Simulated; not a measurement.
# Ca2Ru6O8, a composed functional: a self-consistent calculation at fixed positions

Program: an electronic-structure code (development build), plane waves with its own PAW datasets. The cell is a known structure type with other elements put in, at an estimated volume. It was generated, and needn't be a real material.

## Input

Lengths are in Å, energies in eV and positions fractional. Keys for the starting density, mixing and convergence are left out.

```yaml
crystal:
  lattice:
    - [5.727256, 0.0, 0.0]
    - [0.0, 5.727256, 0.0]
    - [0.0, 0.0, 5.727256]
  atoms:
    - { symbol: Ca, position: [0.0, 0.0, 0.0] }
    - { symbol: Ca, position: [0.5, 0.5, 0.5] }
    - { symbol: Ru, position: [0.25, 0.0, 0.5] }
    - { symbol: Ru, position: [0.5, 0.75, 0.0] }
    - { symbol: Ru, position: [0.75, 0.0, 0.5] }
    - { symbol: Ru, position: [0.5, 0.25, 0.0] }
    - { symbol: Ru, position: [0.0, 0.5, 0.75] }
    - { symbol: Ru, position: [0.0, 0.5, 0.25] }
    - { symbol: O, position: [0.25, 0.25, 0.25] }
    - { symbol: O, position: [0.25, 0.75, 0.75] }
    - { symbol: O, position: [0.75, 0.75, 0.25] }
    - { symbol: O, position: [0.75, 0.25, 0.75] }
    - { symbol: O, position: [0.75, 0.75, 0.75] }
    - { symbol: O, position: [0.75, 0.25, 0.25] }
    - { symbol: O, position: [0.25, 0.25, 0.75] }
    - { symbol: O, position: [0.25, 0.75, 0.25] }
kpoints:
  mp_grid: { grid: [3, 3, 3], shift: [0.5, 0.5, 0.5] }
magnetization:
  spin_polarized: false
scf:
  occupations: { method: fermi_dirac, width: 0.0255 }
  lower_state_search: "off"
hamiltonian:
  pseudopotentials: { kind: paw }
  xc: { exchange: { rpbe: 0.36, b88: 0.64 }, correlation: pbe }
basis:
  ecutwfc: 420
```

## Result

- Free energy: -43542.3080 eV per cell, -2721.3942 eV per atom (its zero depends on the PAW datasets)
- Energy extrapolated to zero smearing: -43542.2720 eV per cell
- Valence electrons: 164
- k-points at the start of the run: 4
- Spin: not polarised

Electrons near each atom are the smooth valence density's integral over a sphere (radii in Å: Ca 1.40, Ru 1.40, O 0.95). The spheres may overlap, only waves up to 11 Å⁻¹ are summed, and the values aren't ionic charges.

| Atom | Electrons |
|---|---|
| Ca 1 | 8.63 |
| Ca 2 | 8.63 |
| Ru 3 | 15.40 |
| Ru 4 | 15.40 |
| Ru 5 | 15.40 |
| Ru 6 | 15.40 |
| Ru 7 | 15.40 |
| Ru 8 | 15.40 |
| O 9 | 5.74 |
| O 10 | 5.74 |
| O 11 | 5.74 |
| O 12 | 5.74 |
| O 13 | 5.74 |
| O 14 | 5.74 |
| O 15 | 5.74 |
| O 16 | 5.74 |

Long-wave Fourier components of the smooth valence density, as its integral over the cell times exp(-iG·r), in electrons:

| h k l | d, Å | Re | Im |
|---|---|---|---|
| 0 1 1 | 4.050 | -9.85 | 0.00 |
| 0 1 -1 | 4.050 | -9.85 | 0.00 |
| 1 0 1 | 4.050 | -9.85 | 0.00 |
| 1 0 -1 | 4.050 | -9.85 | 0.00 |
| 1 1 0 | 4.050 | -9.85 | 0.00 |
| 1 -1 0 | 4.050 | -9.85 | 0.00 |
| 0 0 2 | 2.864 | -4.50 | 0.00 |
| 0 2 0 | 2.864 | -4.50 | 0.00 |
| 2 0 0 | 2.864 | -4.50 | 0.00 |
| 0 1 2 | 2.561 | 32.7 | 0.00 |
| 0 1 -2 | 2.561 | 32.7 | 0.00 |
| 0 2 1 | 2.561 | -32.7 | 0.00 |
| 0 2 -1 | 2.561 | -32.7 | 0.00 |
| 1 0 2 | 2.561 | -32.7 | 0.00 |

This state isn't known to be the ground state.
